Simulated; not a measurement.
# Pd6Mn2, PBE: a self-consistent calculation at fixed positions

Program: an electronic-structure code (development build), plane waves with its own PAW datasets. The cell is strained, with displaced atoms. It was generated, and needn't be a real material.

## Input

Lengths are in Å, energies in eV and positions fractional. Keys for the starting density, mixing and convergence are left out.

```yaml
crystal:
  lattice:
    - [-0.007414, 4.021072, -0.034293]
    - [3.898563, -0.007414, 0.01168]
    - [1.922448, 2.074731, -7.66027]
  atoms:
    - { symbol: Pd, position: [0.751653, 0.254311, 0.495592] }
    - { symbol: Pd, position: [0.253775, 0.766272, 0.487108] }
    - { symbol: Pd, position: [0.529334, 0.994492, 0.996184] }
    - { symbol: Pd, position: [0.997347, 0.477677, 0.991657] }
    - { symbol: Pd, position: [0.362319, 0.370704, 0.243999] }
    - { symbol: Pd, position: [0.617263, 0.629212, 0.752182] }
    - { symbol: Mn, position: [0.137554, 0.123844, 0.747083] }
    - { symbol: Mn, position: [0.848957, 0.880224, 0.242354] }
kpoints:
  mp_grid: { grid: [5, 5, 3], shift: [0.0, 0.5, 0.0] }
magnetization:
  spin_polarized: false
scf:
  occupations: { method: fermi_dirac }
  lower_state_search: "off"
hamiltonian:
  pseudopotentials: { kind: paw }
  xc: pbe
basis:
  ecutwfc: 420
```

## Result

- Free energy: -49633.0745 eV per cell, -6204.1343 eV per atom (its zero depends on the PAW datasets)
- Energy extrapolated to zero smearing: -49632.7638 eV per cell
- Valence electrons: 138
- k-points at the start of the run: 38
- Spin: not polarised

Electrons near each atom are the smooth valence density's integral over a sphere (radii in Å: Pd 1.40, Mn 1.40). The spheres may overlap, only waves up to 11 Å⁻¹ are summed, and the values aren't ionic charges.

| Atom | Electrons |
|---|---|
| Pd 1 | 17.31 |
| Pd 2 | 17.32 |
| Pd 3 | 17.38 |
| Pd 4 | 17.38 |
| Pd 5 | 17.35 |
| Pd 6 | 17.34 |
| Mn 7 | 14.30 |
| Mn 8 | 14.33 |

Long-wave Fourier components of the smooth valence density, as its integral over the cell times exp(-iG·r), in electrons:

| h k l | d, Å | Re | Im |
|---|---|---|---|
| 0 0 1 | 7.648 | 1.30 | -0.52 |
| 1 0 1 | 3.905 | -1.76 | 3.02 |
| 1 0 0 | 3.872 | -4.47 | 2.15 |
| 0 0 2 | 3.824 | 3.55 | 2.82 |
| 0 1 0 | 3.783 | -0.62 | -1.72 |
| 0 1 1 | 3.772 | -3.74 | -1.71 |
| 1 0 2 | 3.184 | 4.46 | 3.27 |
| 1 0 -1 | 3.131 | 1.31 | 2.72 |
| 0 1 -1 | 3.106 | 1.02 | -0.28 |
| 0 1 2 | 3.088 | 0.64 | -2.34 |
| 1 -1 0 | 2.804 | -2.03 | 5.21 |
| 1 1 1 | 2.794 | -2.07 | 2.61 |
| 1 -1 1 | 2.647 | 3.34 | 5.17 |
| 1 1 2 | 2.631 | 4.79 | -0.66 |

This state isn't known to be the ground state.
